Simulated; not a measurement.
# Bi2CeGeTe4, r2SCAN: a self-consistent calculation at fixed positions

Program: an electronic-structure code (development build), plane waves with its own PAW datasets. The cell is a known structure type with other elements put in, then strained and with its atoms displaced. It was generated, and needn't be a real material.

## Input

Lengths are in Å, energies in eV and positions fractional. Keys for the starting density, mixing and convergence are left out.

```yaml
crystal:
  lattice:
    - [-4.319893, 4.290881, 3.648646]
    - [4.27754, -4.318691, 3.631421]
    - [4.298281, 4.297079, -3.681584]
  atoms:
    - { symbol: Bi, position: [0.471003, 0.987069, 0.484478] }
    - { symbol: Bi, position: [0.980046, 0.472915, 0.510344] }
    - { symbol: Ce, position: [0.501934, 0.522588, 0.022254] }
    - { symbol: Ge, position: [0.00633, 0.002947, 0.9955] }
    - { symbol: Te, position: [0.93078, 0.933052, 0.334332] }
    - { symbol: Te, position: [0.022056, 0.378853, 0.960629] }
    - { symbol: Te, position: [0.634077, 0.580923, 0.63667] }
    - { symbol: Te, position: [0.419598, 0.04916, 0.971769] }
kpoints:
  mp_grid: { grid: [3, 3, 3], shift: [0.5, 0.0, 0.0] }
magnetization:
  spin_polarized: false
scf:
  occupations: { method: fermi_dirac }
  lower_state_search: standard
hamiltonian:
  pseudopotentials: { kind: paw }
  xc: r2scan
basis:
  ecutwfc: 500
```

## Result

- Free energy: -63694.9413 eV per cell, -7961.8677 eV per atom (its zero depends on the PAW datasets)
- Energy extrapolated to zero smearing: -63694.7833 eV per cell
- Valence electrons: 120
- k-points at the start of the run: 14
- Spin: not polarised

Electrons near each atom are the smooth valence density's integral over a sphere (radii in Å: Bi 1.40, Ce 1.40, Ge 1.40, Te 1.40). The spheres may overlap, only waves up to 11 Å⁻¹ are summed, and the values aren't ionic charges.

| Atom | Electrons |
|---|---|
| Bi 1 | 12.63 |
| Bi 2 | 12.64 |
| Ce 3 | 9.42 |
| Ge 4 | 12.80 |
| Te 5 | 14.22 |
| Te 6 | 14.14 |
| Te 7 | 14.10 |
| Te 8 | 14.08 |

Long-wave Fourier components of the smooth valence density, as its integral over the cell times exp(-iG·r), in electrons:

| h k l | d, Å | Re | Im |
|---|---|---|---|
| 1 -1 0 | 6.084 | 5.36 | -3.34 |
| 0 0 1 | 6.053 | 7.56 | 2.99 |
| 1 0 -1 | 5.582 | 5.87 | -4.73 |
| 0 1 -1 | 5.574 | 5.01 | 1.99 |
| 1 0 0 | 5.532 | 8.44 | 6.25 |
| 0 1 0 | 5.518 | 7.41 | -1.38 |
| 1 -1 1 | 4.294 | 12.9 | -1.16 |
| 1 -1 -1 | 4.288 | 8.13 | 9.64 |
| 1 1 -1 | 3.640 | -6.92 | 6.79 |
| 2 -1 -1 | 3.409 | 7.70 | 19.5 |
| 1 0 -2 | 3.408 | -4.76 | -26.3 |
| 0 1 -2 | 3.408 | -1.39 | -34.5 |
| 1 -2 1 | 3.404 | 3.59 | -30.1 |
| 2 -1 0 | 3.399 | 7.23 | 33.7 |

This state isn't known to be the ground state.
